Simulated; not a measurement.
# Se11GeB4Tl4, r2SCAN: a self-consistent calculation at fixed positions

Program: an electronic-structure code (development build), plane waves with its own PAW datasets. The cell is a crystal's, with a point defect. It was generated, and needn't be a real material.

## Input

Lengths are in Å, energies in eV and positions fractional. Keys for the starting density, mixing and convergence are left out.

```yaml
crystal:
  lattice:
    - [1.768941, -5.91148, 3.244151]
    - [12.067373, -0.12342, 0.322603]
    - [1.647756, 5.809104, 3.113909]
  atoms:
    - { symbol: Se, position: [0.077919, 0.007367, 0.947606] }
    - { symbol: Se, position: [0.088824, 0.504667, 0.954434] }
    - { symbol: Se, position: [0.946956, 0.259987, 0.073098] }
    - { symbol: Ge, position: [0.943872, 0.759763, 0.075407] }
    - { symbol: B, position: [0.723329, 0.035641, 0.772435] }
    - { symbol: B, position: [0.722181, 0.53561, 0.780951] }
    - { symbol: B, position: [0.77743, 0.289289, 0.732273] }
    - { symbol: B, position: [0.76229, 0.788722, 0.72535] }
    - { symbol: Se, position: [0.529457, 0.220579, 0.624166] }
    - { symbol: Se, position: [0.516871, 0.721347, 0.624239] }
    - { symbol: Se, position: [0.628872, 0.46696, 0.521997] }
    - { symbol: Se, position: [0.625372, 0.969975, 0.522873] }
    - { symbol: Se, position: [0.697781, 0.442943, 0.033484] }
    - { symbol: Se, position: [0.692004, 0.945528, 0.03245] }
    - { symbol: Se, position: [0.037395, 0.190294, 0.701668] }
    - { symbol: Se, position: [0.023318, 0.700933, 0.685528] }
    - { symbol: Tl, position: [0.10804, 0.492632, 0.457728] }
    - { symbol: Tl, position: [0.112776, 0.982841, 0.46449] }
    - { symbol: Tl, position: [0.456364, 0.241025, 0.111487] }
    - { symbol: Tl, position: [0.463586, 0.740645, 0.115484] }
kpoints:
  mp_grid: { grid: [3, 2, 4], shift: [0.0, 0.5, 0.5] }
magnetization:
  spin_polarized: false
scf:
  occupations: { method: fermi_dirac }
  lower_state_search: "off"
hamiltonian:
  pseudopotentials: { kind: paw }
  xc: r2scan
basis:
  ecutwfc: 500
```

## Result

- Free energy: -111025.6443 eV per cell, -5551.2822 eV per atom (its zero depends on the PAW datasets)
- Energy extrapolated to zero smearing: -111025.6170 eV per cell
- Valence electrons: 254
- k-points at the start of the run: 12
- Spin: not polarised

Electrons near each atom are the smooth valence density's integral over a sphere (radii in Å: Se 1.40, Ge 1.40, B 1.15, Tl 1.40). The spheres may overlap, only waves up to 11 Å⁻¹ are summed, and the values aren't ionic charges.

| Atom | Electrons |
|---|---|
| Se 1 | 15.22 |
| Se 2 | 15.08 |
| Se 3 | 15.31 |
| Ge 4 | 13.07 |
| B 5 | 3.24 |
| B 6 | 3.18 |
| B 7 | 3.33 |
| B 8 | 3.27 |
| Se 9 | 15.36 |
| Se 10 | 15.33 |
| Se 11 | 15.40 |
| Se 12 | 15.43 |
| Se 13 | 15.33 |
| Se 14 | 15.31 |
| Se 15 | 15.25 |
| Se 16 | 15.15 |
| Tl 17 | 11.17 |
| Tl 18 | 11.17 |
| Tl 19 | 11.19 |
| Tl 20 | 11.18 |

Long-wave Fourier components of the smooth valence density, as its integral over the cell times exp(-iG·r), in electrons:

| h k l | d, Å | Re | Im |
|---|---|---|---|
| 0 1 0 | 10.477 | 0.95 | -1.63 |
| 1 1 0 | 6.196 | 0.75 | -1.38 |
| 0 1 1 | 6.035 | -0.46 | -1.85 |
| 1 0 -1 | 5.858 | 37.7 | -2.33 |
| 1 0 0 | 5.573 | 15.2 | 30.8 |
| 0 0 1 | 5.475 | 15.7 | 31.3 |
| 0 2 0 | 5.238 | 1.25 | 3.26 |
| 1 1 -1 | 5.130 | -0.90 | -4.00 |
| 1 2 0 | 5.122 | -14.1 | -6.01 |
| 1 -1 -1 | 5.097 | 0.39 | 2.51 |
| 0 2 1 | 5.014 | 17.3 | 4.53 |
| 1 -1 0 | 4.205 | -0.57 | 1.32 |
| 0 1 -1 | 4.171 | -0.18 | -5.77 |
| 1 2 -1 | 3.920 | -22.5 | -0.04 |

This state isn't known to be the ground state.
